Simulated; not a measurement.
# SHf, r2SCAN: a self-consistent calculation at fixed positions

Program: an electronic-structure code (development build), plane waves with its own PAW datasets. The cell is a known structure type with other elements put in, at an estimated volume. It was generated, and needn't be a real material.

## Input

Lengths are in Å, energies in eV and positions fractional. Keys for the starting density, mixing and convergence are left out.

```yaml
crystal:
  lattice:
    - [0.0, 2.770633, 2.770633]
    - [2.770633, 0.0, 2.770633]
    - [2.770633, 2.770633, 0.0]
  atoms:
    - { symbol: S, position: [0.0, 0.0, 0.0] }
    - { symbol: Hf, position: [0.5, 0.5, 0.5] }
kpoints:
  mp_grid: { grid: [6, 6, 6], shift: [0.0, 0.0, 0.0] }
magnetization:
  spin_polarized: false
scf:
  occupations: { method: fermi_dirac, width: 0.0329 }
  lower_state_search: "off"
hamiltonian:
  pseudopotentials: { kind: paw }
  xc: r2scan
basis:
  ecutwfc: 500
```

## Result

- Free energy: -16640.6616 eV per cell, -8320.3308 eV per atom (its zero depends on the PAW datasets)
- Energy extrapolated to zero smearing: -16640.6566 eV per cell
- Valence electrons: 32
- k-points at the start of the run: 16
- Spin: not polarised

Electrons near each atom are the smooth valence density's integral over a sphere (radii in Å: S 1.32, Hf 1.40). The spheres may overlap, only waves up to 11 Å⁻¹ are summed, and the values aren't ionic charges.

| Atom | Electrons |
|---|---|
| S 1 | 5.46 |
| Hf 2 | 23.75 |

Long-wave Fourier components of the smooth valence density, as the integral over the cell of the density times exp(-iG·r), in electrons:

| h k l | d, Å | Re | Im |
|---|---|---|---|
| 0 1 0 | 3.199 | -15.1 | 0.00 |
| 1 0 0 | 3.199 | -15.1 | 0.00 |
| 0 0 1 | 3.199 | -15.1 | 0.00 |
| 1 1 1 | 3.199 | -15.1 | 0.00 |
| 0 1 1 | 2.771 | 18.6 | 0.00 |
| 1 0 1 | 2.771 | 18.6 | 0.00 |
| 1 1 0 | 2.771 | 18.6 | 0.00 |
| 0 1 -1 | 1.959 | 12.6 | 0.00 |
| 1 0 -1 | 1.959 | 12.6 | 0.00 |
| 1 1 2 | 1.959 | 12.6 | 0.00 |
| 1 2 1 | 1.959 | 12.6 | 0.00 |
| 1 -1 0 | 1.959 | 12.6 | 0.00 |
| 2 1 1 | 1.959 | 12.6 | 0.00 |
| 0 2 1 | 1.671 | -9.36 | 0.00 |

This state isn't known to be the ground state.
